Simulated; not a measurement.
# Rb2Mn2O8, PBE +U: a self-consistent calculation at fixed positions

Program: an electronic-structure code (development build), plane waves with its own PAW datasets. The cell is a known structure type with other elements put in, at an estimated volume. It was generated, and needn't be a real material.

## Input

Lengths are in Å, energies in eV and positions fractional. Keys for the starting density, mixing and convergence are left out.

```yaml
crystal:
  lattice:
    - [3.47760319, 3.47760319, 0.0]
    - [3.47760319, -3.47760319, 0.0]
    - [0.0, 0.0, 5.99412639]
  atoms:
    - { symbol: Rb, position: [0.0, 0.5, 0.5] }
    - { symbol: Rb, position: [0.5, 0.0, 0.5] }
    - { symbol: Mn, position: [0.0, 0.0, 0.0] }
    - { symbol: Mn, position: [0.5, 0.5, 0.0] }
    - { symbol: O, position: [0.25, 0.25, 0.0] }
    - { symbol: O, position: [0.75, 0.75, 0.0] }
    - { symbol: O, position: [0.25, 0.75, 0.0] }
    - { symbol: O, position: [0.75, 0.25, 0.0] }
    - { symbol: O, position: [0.0, 0.0, 0.277] }
    - { symbol: O, position: [0.5, 0.5, 0.277] }
    - { symbol: O, position: [0.0, 0.0, 0.723] }
    - { symbol: O, position: [0.5, 0.5, 0.723] }
kpoints:
  mp_grid: { grid: [4, 4, 3], shift: [0.5, 0.5, 0.5] }
magnetization:
  spin_polarized: false
scf:
  occupations: { method: fermi_dirac, width: 0.0656 }
hamiltonian:
  pseudopotentials: { kind: paw }
  xc: pbe
  hubbard:
    projectors: all-electron-ortho-atomic
    sites: [{ species: Mn, l: d, u_eff: 5.04 }]
basis:
  ecutwfc: 420
```

## Result

- Free energy: -18849.4745 eV per cell, -1570.7895 eV per atom (its zero depends on the PAW datasets)
- Energy extrapolated to zero smearing: -18849.3883 eV per cell
- Valence electrons: 96
- k-points at the start of the run: 6
- Spin: not polarised

Electrons near each atom are the smooth valence density's integral over a sphere (radii in Å: Rb 1.40, Mn 1.40, O 0.95). The spheres may overlap, only waves up to 11 Å⁻¹ are summed, and the values aren't ionic charges.

| Atom | Electrons |
|---|---|
| Rb 1 | 7.52 |
| Rb 2 | 7.52 |
| Mn 3 | 18.66 |
| Mn 4 | 18.66 |
| O 5 | 5.73 |
| O 6 | 5.73 |
| O 7 | 5.73 |
| O 8 | 5.73 |
| O 9 | 5.65 |
| O 10 | 5.65 |
| O 11 | 5.65 |
| O 12 | 5.65 |

Eigenvalues of the Hubbard occupation matrices (for one spin):

- Mn 3 3d: 0.42 0.49 0.49 0.51 0.69
- Mn 4 3d: 0.42 0.49 0.49 0.51 0.69

Long-wave Fourier components of the smooth valence density, as its integral over the cell times exp(-iG·r), in electrons:

| h k l | d, Å | Re | Im |
|---|---|---|---|
| 0 0 1 | 5.994 | 30.8 | 0.00 |
| 1 1 0 | 3.478 | 31.4 | 0.00 |
| 1 -1 0 | 3.478 | 31.4 | 0.00 |
| 1 1 1 | 3.008 | 25.6 | 0.00 |
| 1 1 -1 | 3.008 | 25.6 | 0.00 |
| 1 -1 1 | 3.008 | 25.6 | 0.00 |
| 1 -1 -1 | 3.008 | 25.6 | 0.00 |
| 0 0 2 | 2.997 | 29.6 | 0.00 |
| 2 0 0 | 2.459 | 23.8 | 0.00 |
| 0 2 0 | 2.459 | 23.8 | 0.00 |
| 2 0 1 | 2.275 | -5.06 | 0.00 |
| 2 0 -1 | 2.275 | -5.06 | 0.00 |
| 0 2 1 | 2.275 | -5.06 | 0.00 |
| 0 2 -1 | 2.275 | -5.06 | 0.00 |

This state isn't known to be the ground state.
